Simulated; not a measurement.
# V2Mg2O8Ca2, a composed functional: a self-consistent calculation at fixed positions

Program: an electronic-structure code (development build), plane waves with its own PAW datasets. The cell is a known structure type with other elements put in, at an estimated volume. It was generated, and needn't be a real material.

## Input

Lengths are in Å, energies in eV and positions fractional. Keys for the starting density, mixing and convergence are left out.

```yaml
crystal:
  lattice:
    - [3.026785, 4.631519, 0.0]
    - [3.026785, -4.631519, 0.0]
    - [0.0, 0.0, -6.709446]
  atoms:
    - { symbol: V, position: [0.851, 0.149, 0.75] }
    - { symbol: V, position: [0.149, 0.851, 0.25] }
    - { symbol: Mg, position: [0.5, 0.5, 0.0] }
    - { symbol: Mg, position: [0.5, 0.5, 0.5] }
    - { symbol: O, position: [0.7335, 0.7717, 0.75] }
    - { symbol: O, position: [0.2665, 0.2283, 0.25] }
    - { symbol: O, position: [0.7717, 0.7335, 0.25] }
    - { symbol: O, position: [0.2283, 0.2665, 0.75] }
    - { symbol: O, position: [0.2584, 0.7416, 0.4686] }
    - { symbol: O, position: [0.7416, 0.2584, 0.9686] }
    - { symbol: O, position: [0.7416, 0.2584, 0.5314] }
    - { symbol: O, position: [0.2584, 0.7416, 0.0314] }
    - { symbol: Ca, position: [0.1641, 0.8359, 0.75] }
    - { symbol: Ca, position: [0.8359, 0.1641, 0.25] }
kpoints:
  mp_grid: { grid: [4, 4, 3], shift: [0.5, 0.5, 0.0] }
magnetization:
  spin_polarized: false
scf:
  occupations: { method: fermi_dirac }
  lower_state_search: "off"
hamiltonian:
  pseudopotentials: { kind: paw }
  xc: { exchange: b88, correlation: lda }
basis:
  ecutwfc: 420
```

## Result

- Free energy: -18076.7294 eV per cell, -1291.1950 eV per atom (its zero depends on the PAW datasets)
- Energy extrapolated to zero smearing: -18076.5305 eV per cell
- Valence electrons: 114
- k-points at the start of the run: 12
- Spin: not polarised

Electrons near each atom are the smooth valence density's integral over a sphere (radii in Å: V 1.40, Mg 1.40, O 0.95, Ca 1.40). The spheres may overlap, only waves up to 11 Å⁻¹ are summed, and the values aren't ionic charges.

| Atom | Electrons |
|---|---|
| V 1 | 13.44 |
| V 2 | 13.44 |
| Mg 3 | 8.91 |
| Mg 4 | 8.91 |
| O 5 | 5.70 |
| O 6 | 5.70 |
| O 7 | 5.70 |
| O 8 | 5.70 |
| O 9 | 5.76 |
| O 10 | 5.76 |
| O 11 | 5.76 |
| O 12 | 5.76 |
| Ca 13 | 8.91 |
| Ca 14 | 8.91 |

Long-wave Fourier components of the smooth valence density, as its integral over the cell times exp(-iG·r), in electrons:

| h k l | d, Å | Re | Im |
|---|---|---|---|
| 0 1 0 | 5.067 | 2.94 | 0.00 |
| 1 0 0 | 5.067 | 2.94 | 0.00 |
| 1 -1 0 | 4.631 | 2.81 | 0.00 |
| 0 1 1 | 4.044 | 7.90 | 0.00 |
| 0 1 -1 | 4.044 | -7.90 | 0.00 |
| 1 0 1 | 4.044 | -7.90 | 0.00 |
| 1 0 -1 | 4.044 | 7.90 | 0.00 |
| 1 -1 1 | 3.812 | -10.7 | 0.00 |
| 1 -1 -1 | 3.812 | 10.7 | 0.00 |
| 0 0 2 | 3.355 | -16.8 | 0.00 |
| 1 1 0 | 3.027 | 42.1 | 0.00 |
| 0 1 2 | 2.797 | -29.8 | 0.00 |
| 0 1 -2 | 2.797 | -29.8 | 0.00 |
| 1 0 2 | 2.797 | -29.8 | 0.00 |

This state isn't known to be the ground state.
